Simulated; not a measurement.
# Ir2, PBE0: a self-consistent calculation at fixed positions

Program: an electronic-structure code (development build), plane waves with its own PAW datasets. The cell is strained, with displaced atoms. It was generated, and needn't be a real material.

## Input

Lengths are in Å, energies in eV and positions fractional. Keys for the starting density, mixing and convergence are left out.

```yaml
crystal:
  lattice:
    - [-1.908632, 3.887046, 2.010072]
    - [1.930488, 0.03131, 1.969308]
    - [1.963579, 1.971887, -0.00178]
  atoms:
    - { symbol: Ir, position: [6.5e-05, 0.994761, 0.00636] }
    - { symbol: Ir, position: [0.494707, 0.488773, 0.000508] }
kpoints:
  mp_grid: { grid: [3, 5, 5], shift: [0, 0, 0] }
magnetization:
  spin_polarized: false
scf:
  occupations: { method: fermi_dirac, width: 0.0366 }
hamiltonian:
  pseudopotentials: { kind: paw }
  xc: pbe0
basis:
  ecutwfc: 420
```

## Result

The hybrid ran on the mesh above. Its free energy and density were then corrected to a 4×7×8 mesh, by adding the change that a PBE run showed between the two meshes.

- Free energy: -23868.2558 eV per cell, -11934.1279 eV per atom (its zero depends on the PAW datasets)
- Valence electrons: 34
- k-points at the start of the run: 38
- Spin: not polarised

Electrons near each atom are the smooth valence density's integral over a sphere (radii in Å: Ir 1.40). The spheres may overlap, only waves up to 11 Å⁻¹ are summed, and the values aren't ionic charges.

| Atom | Electrons |
|---|---|
| Ir 1 | 16.03 |
| Ir 2 | 16.03 |

Long-wave Fourier components of the smooth valence density, as its integral over the cell times exp(-iG·r), in electrons:

| h k l | d, Å | Re | Im |
|---|---|---|---|
| 1 0 0 | 4.516 | 0.01 | -0.44 |
| 1 0 1 | 2.365 | 0.00 | -0.53 |
| 0 1 0 | 2.362 | 0.01 | -0.28 |
| 0 1 1 | 2.356 | 0.02 | -0.55 |
| 0 0 1 | 2.278 | 14.0 | -0.30 |
| 1 1 1 | 2.276 | 13.9 | 0.65 |
| 2 0 0 | 2.258 | 13.7 | 0.45 |
| 1 -1 0 | 2.227 | 13.5 | -0.48 |
| 1 1 0 | 1.980 | 11.1 | 0.76 |
| 2 0 1 | 1.949 | 10.8 | 0.12 |
| 1 -1 -1 | 1.941 | 10.7 | -0.15 |
| 2 1 1 | 1.813 | 0.04 | -0.66 |
| 2 -1 0 | 1.762 | 0.00 | -0.14 |
| 2 1 0 | 1.527 | 0.03 | -0.32 |

This state isn't known to be the ground state.
